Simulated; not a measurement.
# Sr2Ni2O4, r2SCAN: a self-consistent calculation at fixed positions

Program: an electronic-structure code (development build), plane waves with its own PAW datasets. The cell matches entry 2002309 of the Crystallography Open Database, at 1.018 times its volume per atom.

## Input

Lengths are in Å, energies in eV and positions fractional. Keys for the starting density, mixing and convergence are left out.

```yaml
crystal:
  lattice:
    - [1.80096205, 8.2288023, 0.0]
    - [1.80096205, -8.2288023, 0.0]
    - [0.0, 0.0, -3.93787569]
  atoms:
    - { symbol: Sr, position: [0.331, 0.669, 0.75], spin: 0.6 }
    - { symbol: Sr, position: [0.669, 0.331, 0.25], spin: 0.6 }
    - { symbol: Ni, position: [0.061, 0.939, 0.75], spin: 1.18 }
    - { symbol: Ni, position: [0.939, 0.061, 0.25], spin: 1.18 }
    - { symbol: O, position: [0.945, 0.055, 0.75], spin: 0.6 }
    - { symbol: O, position: [0.055, 0.945, 0.25], spin: 0.6 }
    - { symbol: O, position: [0.181, 0.819, 0.75], spin: 0.6 }
    - { symbol: O, position: [0.819, 0.181, 0.25], spin: 0.6 }
kpoints:
  mp_grid: { grid: [5, 5, 5], shift: [0.5, 0.5, 0.5] }
magnetization:
  spin_polarized: true
scf:
  occupations: { method: gaussian, width: 0.0107 }
  lower_state_search: "off"
hamiltonian:
  pseudopotentials: { kind: paw }
  xc: r2scan
total_charge: 2
basis:
  ecutwfc: 500
```

## Result

- Free energy: -21097.3267 eV per cell, -2637.1658 eV per atom (its zero depends on the PAW datasets)
- Valence electrons: 78
- Spin: collinear
- Total spin moment of the cell: about 3.1 μB

Electrons near each atom are the smooth valence density's integral over a sphere (radii in Å: Sr 1.40, Ni 1.38, O 0.95). The spheres may overlap, only waves up to 11 Å⁻¹ are summed, and the values aren't ionic charges. The spin moments are the program's own, from other spheres that don't overlap.

| Atom | Electrons | Spin moment, μB |
|---|---|---|
| Sr 1 | 8.01 | 0.00 |
| Sr 2 | 8.01 | 0.00 |
| Ni 3 | 17.64 | 1.20 |
| Ni 4 | 17.64 | 1.20 |
| O 5 | 5.60 | 0.11 |
| O 6 | 5.60 | 0.11 |
| O 7 | 5.52 | 0.20 |
| O 8 | 5.52 | 0.20 |

Long-wave Fourier components of the smooth valence density, as its integral over the cell times exp(-iG·r), in electrons:

| h k l | d, Å | Re | Im |
|---|---|---|---|
| 1 -1 0 | 8.229 | 16.8 | 0.00 |
| 2 -2 0 | 4.114 | -4.33 | 0.00 |
| 1 -1 1 | 3.552 | 11.6 | 0.00 |
| 1 -1 -1 | 3.552 | -11.6 | 0.00 |
| 0 1 0 | 3.519 | 34.4 | 0.00 |
| 1 0 0 | 3.519 | 34.4 | 0.00 |
| 1 -2 0 | 3.011 | 16.1 | 0.00 |
| 2 -1 0 | 3.011 | 16.1 | 0.00 |
| 2 -2 1 | 2.845 | 16.9 | 0.00 |
| 2 -2 -1 | 2.845 | -16.9 | 0.00 |
| 3 -3 0 | 2.743 | -5.43 | 0.00 |
| 0 1 1 | 2.624 | -20.8 | 0.00 |
| 0 1 -1 | 2.624 | 20.8 | 0.00 |
| 1 0 1 | 2.624 | 20.8 | 0.00 |

This state isn't known to be the ground state.
